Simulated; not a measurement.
# FeNa5O6, a composed functional: a self-consistent calculation at fixed positions

Program: an electronic-structure code (development build), plane waves with its own PAW datasets. The cell is a known structure type with other elements put in, at an estimated volume. It was generated, and needn't be a real material.

## Input

Lengths are in Å, energies in eV and positions fractional. Keys for the starting density, mixing and convergence are left out.

```yaml
crystal:
  lattice:
    - [2.855315, 4.896401, 0.0]
    - [2.855315, -4.896401, 0.0]
    - [1.996483, 0.0, -5.275409]
  atoms:
    - { symbol: Fe, position: [0.0, 0.0, 0.0] }
    - { symbol: Na, position: [0.66445, 0.33555, 0.0] }
    - { symbol: Na, position: [0.33555, 0.66445, 0.0] }
    - { symbol: Na, position: [0.5, 0.5, 0.5] }
    - { symbol: Na, position: [0.83044, 0.16956, 0.5] }
    - { symbol: Na, position: [0.16956, 0.83044, 0.5] }
    - { symbol: O, position: [0.62552, 0.91712, 0.21598] }
    - { symbol: O, position: [0.08288, 0.37448, 0.78402] }
    - { symbol: O, position: [0.37448, 0.08288, 0.78402] }
    - { symbol: O, position: [0.91712, 0.62552, 0.21598] }
    - { symbol: O, position: [0.76669, 0.76669, 0.79764] }
    - { symbol: O, position: [0.23331, 0.23331, 0.20236] }
kpoints:
  mp_grid: { grid: [4, 4, 4], shift: [0.0, 0.0, 0.5] }
magnetization:
  spin_polarized: false
scf:
  occupations: { method: fermi_dirac }
  lower_state_search: "off"
hamiltonian:
  pseudopotentials: { kind: paw }
  xc: { exchange: b88, correlation: lyp }
basis:
  ecutwfc: 420
```

## Result

- Free energy: -15350.5461 eV per cell, -1279.2122 eV per atom (its zero depends on the PAW datasets)
- Energy extrapolated to zero smearing: -15350.2869 eV per cell
- Valence electrons: 97
- k-points at the start of the run: 20
- Spin: not polarised

Electrons near each atom are the smooth valence density's integral over a sphere (radii in Å: Fe 1.40, Na 1.40, O 0.95). The spheres may overlap, only waves up to 11 Å⁻¹ are summed, and the values aren't ionic charges.

| Atom | Electrons |
|---|---|
| Fe 1 | 15.86 |
| Na 2 | 8.64 |
| Na 3 | 8.64 |
| Na 4 | 8.50 |
| Na 5 | 8.38 |
| Na 6 | 8.38 |
| O 7 | 5.51 |
| O 8 | 5.51 |
| O 9 | 5.51 |
| O 10 | 5.51 |
| O 11 | 5.50 |
| O 12 | 5.50 |

Long-wave Fourier components of the smooth valence density, as its integral over the cell times exp(-iG·r), in electrons:

| h k l | d, Å | Re | Im |
|---|---|---|---|
| 0 0 1 | 5.275 | 14.1 | 0.00 |
| 1 -1 0 | 4.896 | 11.0 | 0.00 |
| 0 1 0 | 4.689 | 8.19 | 0.00 |
| 1 0 0 | 4.689 | 8.19 | 0.00 |
| 0 1 1 | 4.215 | 8.63 | 0.00 |
| 1 0 1 | 4.215 | 8.63 | 0.00 |
| 1 -1 1 | 3.589 | 7.58 | 0.00 |
| 1 -1 -1 | 3.589 | 7.58 | 0.00 |
| 0 1 -1 | 3.064 | 3.03 | 0.00 |
| 1 0 -1 | 3.064 | 3.03 | 0.00 |
| 1 1 1 | 2.818 | 1.02 | 0.00 |
| 1 -2 0 | 2.785 | 3.02 | 0.00 |
| 2 -1 0 | 2.785 | 3.02 | 0.00 |
| 0 1 2 | 2.683 | 1.23 | 0.00 |

This state isn't known to be the ground state.
